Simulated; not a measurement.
# NbCrF6, PBE +U: a self-consistent calculation at fixed positions

Program: an electronic-structure code (development build), plane waves with its own PAW datasets. The cell is strained, with displaced atoms. It was generated, and needn't be a real material.

## Input

Lengths are in Å, energies in eV and positions fractional. Keys for the starting density, mixing and convergence are left out.

```yaml
crystal:
  lattice:
    - [0.065404, 5.597698, -0.027028]
    - [5.648509, 0.065404, -0.061773]
    - [2.904081, 2.85217, -4.195329]
  atoms:
    - { symbol: Nb, position: [0.012042, 0.996346, 0.989585] }
    - { symbol: Cr, position: [0.498936, 0.500854, 0.003595] }
    - { symbol: F, position: [0.251986, 0.251302, 0.992888] }
    - { symbol: F, position: [0.251157, 0.757745, 0.00058] }
    - { symbol: F, position: [0.746936, 0.755047, 0.008369] }
    - { symbol: F, position: [0.758834, 0.243562, 0.009592] }
    - { symbol: F, position: [0.222083, 0.223188, 0.56868] }
    - { symbol: F, position: [0.774348, 0.793031, 0.426536] }
kpoints:
  mp_grid: { grid: [4, 4, 4], shift: [0.5, 0.0, 0.0] }
magnetization:
  spin_polarized: true
scf:
  occupations: { method: fermi_dirac }
hamiltonian:
  pseudopotentials: { kind: paw }
  xc: pbe
  hubbard:
    projectors: all-electron-ortho-atomic
    sites:
      - { species: Cr, l: d, u_eff: 5.31 }
      - { species: Nb, l: d, u_eff: 3.92 }
basis:
  ecutwfc: 420
```

## Result

- Free energy: -12779.6108 eV per cell, -1597.4513 eV per atom (its zero depends on the PAW datasets)
- Energy extrapolated to zero smearing: -12779.6108 eV per cell
- Valence electrons: 69
- k-points at the start of the run: 32
- Spin: collinear
- Total spin moment of the cell: about 3.0 μB

Electrons near each atom are the smooth valence density's integral over a sphere (radii in Å: Nb 1.40, Cr 1.40, F 0.96). The spheres may overlap, only waves up to 11 Å⁻¹ are summed, and the values aren't ionic charges. The spin moments are the program's own, from other spheres that don't overlap.

| Atom | Electrons | Spin moment, μB |
|---|---|---|
| Nb 1 | 12.78 | -0.36 |
| Cr 2 | 13.13 | 3.12 |
| F 3 | 6.78 | -0.02 |
| F 4 | 6.84 | -0.03 |
| F 5 | 6.79 | -0.02 |
| F 6 | 6.79 | -0.02 |
| F 7 | 6.87 | 0.02 |
| F 8 | 6.82 | 0.02 |

Long-wave Fourier components of the smooth valence density, as its integral over the cell times exp(-iG·r), in electrons:

| h k l | d, Å | Re | Im |
|---|---|---|---|
| 0 1 1 | 4.717 | 1.78 | 0.92 |
| 1 0 1 | 4.660 | 2.58 | 0.12 |
| 0 1 0 | 4.621 | 1.41 | 0.11 |
| 1 0 0 | 4.620 | 0.07 | -0.69 |
| 0 0 1 | 4.150 | 33.2 | -0.31 |
| 1 1 1 | 4.021 | 31.4 | -1.00 |
| 1 -1 0 | 3.930 | 31.1 | 0.70 |
| 1 1 2 | 2.921 | 6.11 | -0.61 |
| 1 -1 -1 | 2.866 | 5.37 | -0.96 |
| 1 1 0 | 2.856 | 5.41 | -0.13 |
| 1 -1 1 | 2.841 | 6.00 | -0.19 |
| 0 2 1 | 2.823 | 4.52 | 0.38 |
| 2 0 1 | 2.798 | 4.46 | 0.75 |
| 0 1 2 | 2.506 | -7.95 | 1.40 |

This state isn't known to be the ground state.
